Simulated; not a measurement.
# Li2InVCl6, r2SCAN: a self-consistent calculation at fixed positions

Program: an electronic-structure code (development build), plane waves with its own PAW datasets. The cell is a known structure type with other elements put in, then strained and with its atoms displaced. It was generated, and needn't be a real material.

## Input

Lengths are in Å, energies in eV and positions fractional. Keys for the starting density, mixing and convergence are left out.

```yaml
crystal:
  lattice:
    - [0.0336, 4.753632, 4.672369]
    - [4.850666, 0.002333, 4.703636]
    - [4.834655, 4.768888, 0.018344]
  atoms:
    - { symbol: Li, position: [0.257659, 0.261139, 0.243543] }
    - { symbol: Li, position: [0.745884, 0.75079, 0.763365] }
    - { symbol: In, position: [0.010295, 0.993053, 0.989335] }
    - { symbol: V, position: [0.504763, 0.4973, 0.497343] }
    - { symbol: Cl, position: [0.770274, 0.234391, 0.244059] }
    - { symbol: Cl, position: [0.236068, 0.74972, 0.240939] }
    - { symbol: Cl, position: [0.237951, 0.766635, 0.753012] }
    - { symbol: Cl, position: [0.752682, 0.236288, 0.762923] }
    - { symbol: Cl, position: [0.253496, 0.22657, 0.756503] }
    - { symbol: Cl, position: [0.750942, 0.759587, 0.244283] }
kpoints:
  mp_grid: { grid: [4, 3, 4], shift: [0.0, 0.0, 0.0] }
magnetization:
  spin_polarized: false
scf:
  occupations: { method: fermi_dirac, width: 0.0103 }
  lower_state_search: "off"
hamiltonian:
  pseudopotentials: { kind: paw }
  xc: r2scan
basis:
  ecutwfc: 500
```

## Result

- Free energy: -15447.9919 eV per cell, -1544.7992 eV per atom (its zero depends on the PAW datasets)
- Energy extrapolated to zero smearing: -15447.9904 eV per cell
- Valence electrons: 74
- k-points at the start of the run: 26
- Spin: not polarised

Electrons near each atom are the smooth valence density's integral over a sphere (radii in Å: Li 1.40, In 1.40, V 1.40, Cl 1.28). The spheres may overlap, only waves up to 11 Å⁻¹ are summed, and the values aren't ionic charges.

| Atom | Electrons |
|---|---|
| Li 1 | 2.09 |
| Li 2 | 2.10 |
| In 3 | 12.17 |
| V 4 | 12.15 |
| Cl 5 | 6.35 |
| Cl 6 | 6.40 |
| Cl 7 | 6.41 |
| Cl 8 | 6.39 |
| Cl 9 | 6.43 |
| Cl 10 | 6.41 |

Long-wave Fourier components of the smooth valence density, as its integral over the cell times exp(-iG·r), in electrons:

| h k l | d, Å | Re | Im |
|---|---|---|---|
| 1 1 1 | 5.510 | 1.39 | 0.51 |
| 0 1 0 | 5.507 | 2.16 | 0.33 |
| 0 0 1 | 5.482 | 1.29 | 0.48 |
| 1 0 0 | 5.458 | 0.95 | -0.32 |
| 0 1 1 | 4.826 | 27.4 | 2.46 |
| 1 0 1 | 4.760 | 27.3 | -0.58 |
| 1 1 0 | 4.679 | 27.0 | 0.09 |
| 1 1 2 | 3.395 | 12.6 | 0.62 |
| 1 -1 0 | 3.383 | 12.8 | -1.44 |
| 1 2 1 | 3.377 | 12.8 | 1.05 |
| 1 0 -1 | 3.342 | 12.5 | -0.71 |
| 0 1 -1 | 3.341 | 12.8 | -1.19 |
| 2 1 1 | 3.332 | 12.6 | -2.01 |
| 1 2 2 | 2.909 | -0.45 | 0.98 |

This state isn't known to be the ground state.
